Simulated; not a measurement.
# Br3Li, a composed functional +U: a self-consistent calculation at fixed positions

Program: an electronic-structure code (development build), plane waves with its own PAW datasets. The cell is a known structure type with other elements put in, at an estimated volume. It was generated, and needn't be a real material.

## Input

Lengths are in Å, energies in eV and positions fractional. Keys for the starting density, mixing and convergence are left out.

```yaml
crystal:
  lattice:
    - [4.710466, 0.0, 0.0]
    - [0.0, 4.710466, 0.0]
    - [0.0, 0.0, 4.710466]
  atoms:
    - { symbol: Br, position: [0.0, 0.5, 0.5] }
    - { symbol: Br, position: [0.5, 0.0, 0.5] }
    - { symbol: Br, position: [0.5, 0.5, 0.0] }
    - { symbol: Li, position: [0.0, 0.0, 0.0] }
kpoints:
  mp_grid: { grid: [4, 4, 4], shift: [0.0, 0.0, 0.0] }
magnetization:
  spin_polarized: false
scf:
  occupations: { method: fermi_dirac, width: 0.0752 }
  lower_state_search: "off"
hamiltonian:
  pseudopotentials: { kind: paw }
  xc:
    exchange: { pbe: { weight: 1.0, kappa: 1.149, mu: 0.1613 } }
    correlation: { pbe: { weight: 1.0, beta: 0.0891 } }
  hubbard:
    projectors: all-electron-ortho-atomic
    sites: [{ species: Br, l: p, u_eff: 5.76 }]
basis:
  ecutwfc: 420
```

## Result

- Free energy: -8443.3485 eV per cell, -2110.8371 eV per atom (its zero depends on the PAW datasets)
- Energy extrapolated to zero smearing: -8443.3070 eV per cell
- Valence electrons: 24
- k-points at the start of the run: 10
- Spin: not polarised

Electrons near each atom are the smooth valence density's integral over a sphere (radii in Å: Br 1.40, Li 1.40). The spheres may overlap, only waves up to 11 Å⁻¹ are summed, and the values aren't ionic charges.

| Atom | Electrons |
|---|---|
| Br 1 | 5.93 |
| Br 2 | 5.93 |
| Br 3 | 5.93 |
| Li 4 | 2.11 |

Eigenvalues of the Hubbard occupation matrices (for one spin):

- Br 1 4p: 0.70 0.97 0.97
- Br 2 4p: 0.70 0.97 0.97
- Br 3 4p: 0.70 0.97 0.97

Long-wave Fourier components of the smooth valence density, as its integral over the cell times exp(-iG·r), in electrons:

| h k l | d, Å | Re | Im |
|---|---|---|---|
| 0 0 1 | 4.710 | -2.74 | 0.00 |
| 0 1 0 | 4.710 | -2.74 | 0.00 |
| 1 0 0 | 4.710 | -2.74 | 0.00 |
| 0 1 1 | 3.331 | -1.72 | 0.00 |
| 0 1 -1 | 3.331 | -1.72 | 0.00 |
| 1 0 1 | 3.331 | -1.72 | 0.00 |
| 1 0 -1 | 3.331 | -1.72 | 0.00 |
| 1 1 0 | 3.331 | -1.72 | 0.00 |
| 1 -1 0 | 3.331 | -1.72 | 0.00 |
| 1 1 1 | 2.720 | 8.57 | 0.00 |
| 1 1 -1 | 2.720 | 8.57 | 0.00 |
| 1 -1 1 | 2.720 | 8.57 | 0.00 |
| 1 -1 -1 | 2.720 | 8.57 | 0.00 |
| 0 0 2 | 2.355 | 6.19 | 0.00 |

This state isn't known to be the ground state.
